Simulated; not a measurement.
# Ge2, a composed functional: a self-consistent calculation at fixed positions

Program: an electronic-structure code (development build), plane waves with its own PAW datasets. The system is an isolated atom, molecule or cluster in a periodic box.

## Input

Lengths are in Å, energies in eV and positions fractional. Keys for the starting density, mixing and convergence are left out.

```yaml
crystal:
  lattice:
    - [12.265082, 0.0, 0.0]
    - [0.0, 11.854625, 0.0]
    - [0.0, 0.0, 11.347467]
  atoms:
    - { symbol: Ge, position: [0.362148, 0.128719, 0.165692] }
    - { symbol: Ge, position: [0.268015, 0.142882, 0.322674] }
kpoints:
  mp_grid: { grid: [1, 1, 1], shift: [0.0, 0.0, 0.0] }
magnetization:
  spin_polarized: false
scf:
  occupations: { method: fermi_dirac }
  lower_state_search: "off"
hamiltonian:
  pseudopotentials: { kind: paw }
  xc: { exchange: r2scan, correlation: pbe }
basis:
  ecutwfc: 500
```

## Result

- Free energy: -8598.8045 eV per cell, -4299.4023 eV per atom (its zero depends on the PAW datasets)
- Energy extrapolated to zero smearing: -8598.6180 eV per cell
- Valence electrons: 28
- k-points at the start of the run: 1
- Spin: not polarised

Electrons near each atom are the smooth valence density's integral over a sphere (radii in Å: Ge 1.40). The spheres may overlap, only waves up to 11 Å⁻¹ are summed, and the values aren't ionic charges.

| Atom | Electrons |
|---|---|
| Ge 1 | 12.78 |
| Ge 2 | 12.78 |

Long-wave Fourier components of the smooth valence density, as its integral over the cell times exp(-iG·r), in electrons:

| h k l | d, Å | Re | Im |
|---|---|---|---|
| 1 0 0 | 12.265 | -10.3 | -23.9 |
| 0 1 0 | 11.855 | 17.8 | -20.4 |
| 0 0 1 | 11.348 | 0.87 | -23.8 |
| 1 1 0 | 8.524 | -24.3 | -7.76 |
| 1 -1 0 | 8.524 | 10.7 | -22.4 |
| 1 0 1 | 8.329 | -24.0 | 9.38 |
| 1 0 -1 | 8.329 | 16.8 | -8.02 |
| 0 1 1 | 8.197 | -16.4 | -15.4 |
| 0 1 -1 | 8.197 | 18.4 | 14.9 |
| 1 1 1 | 6.815 | -8.39 | 23.3 |
| 1 1 -1 | 6.815 | 5.06 | -18.1 |
| 1 -1 1 | 6.815 | -22.4 | -11.7 |
| 1 -1 -1 | 6.815 | 15.8 | 6.84 |
| 2 0 0 | 6.133 | -14.2 | 15.2 |

This state isn't known to be the ground state.
